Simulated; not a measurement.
# GeI2Zr2, a composed functional: a self-consistent calculation at fixed positions

Program: an electronic-structure code (development build), plane waves with its own PAW datasets. The cell is a known structure type with other elements put in, at an estimated volume, with no exact symmetry. It was generated, and needn't be a real material.

## Input

Lengths are in Å, energies in eV and positions fractional. Keys for the starting density, mixing and convergence are left out.

```yaml
crystal:
  lattice:
    - [3.8778804, -0.07405316, 0.03332749]
    - [-2.00307164, 3.62347343, -0.04769043]
    - [0.08137592, -0.08747889, 10.17797631]
  atoms:
    - { symbol: Ge, position: [0.97806, 0.997905, 0.500034] }
    - { symbol: I, position: [0.295163, 0.659252, 0.85878] }
    - { symbol: I, position: [0.686259, 0.318456, 0.163105] }
    - { symbol: Zr, position: [0.345169, 0.665312, 0.34532] }
    - { symbol: Zr, position: [0.635099, 0.315925, 0.664744] }
kpoints:
  mp_grid: { grid: [5, 5, 2], shift: [0.0, 0.0, 0.5] }
magnetization:
  spin_polarized: false
scf:
  occupations: { method: fermi_dirac }
  lower_state_search: "off"
hamiltonian:
  pseudopotentials: { kind: paw }
  xc: { exchange: { pbe: 0.44, rpbe: 0.56 }, correlation: lyp }
basis:
  ecutwfc: 420
```

## Result

- Free energy: -27701.4466 eV per cell, -5540.2893 eV per atom (its zero depends on the PAW datasets)
- Energy extrapolated to zero smearing: -27701.3996 eV per cell
- Valence electrons: 72
- k-points at the start of the run: 25
- Spin: not polarised

Electrons near each atom are the smooth valence density's integral over a sphere (radii in Å: Ge 1.40, I 1.40, Zr 1.40). The spheres may overlap, only waves up to 11 Å⁻¹ are summed, and the values aren't ionic charges.

| Atom | Electrons |
|---|---|
| Ge 1 | 13.17 |
| I 2 | 15.18 |
| I 3 | 15.20 |
| Zr 4 | 9.95 |
| Zr 5 | 9.87 |

Long-wave Fourier components of the smooth valence density, as its integral over the cell times exp(-iG·r), in electrons:

| h k l | d, Å | Re | Im |
|---|---|---|---|
| 0 0 1 | 10.176 | -6.93 | -0.89 |
| 0 0 2 | 5.088 | -4.55 | 1.77 |
| 0 1 0 | 3.584 | -6.80 | -1.00 |
| 1 -1 0 | 3.463 | -10.4 | 1.49 |
| 0 1 -1 | 3.398 | -7.45 | 0.59 |
| 0 0 3 | 3.392 | -18.3 | 3.17 |
| 0 1 1 | 3.363 | -19.2 | 0.20 |
| 1 0 0 | 3.358 | -5.25 | 0.48 |
| 1 -1 1 | 3.301 | -19.0 | 0.10 |
| 1 -1 -1 | 3.256 | -12.1 | -1.25 |
| 1 0 1 | 3.195 | -1.89 | -1.62 |
| 1 0 -1 | 3.183 | -17.9 | -2.83 |
| 0 1 -2 | 2.954 | 40.5 | 5.60 |
| 0 1 2 | 2.907 | -10.6 | 1.02 |

This state isn't known to be the ground state.
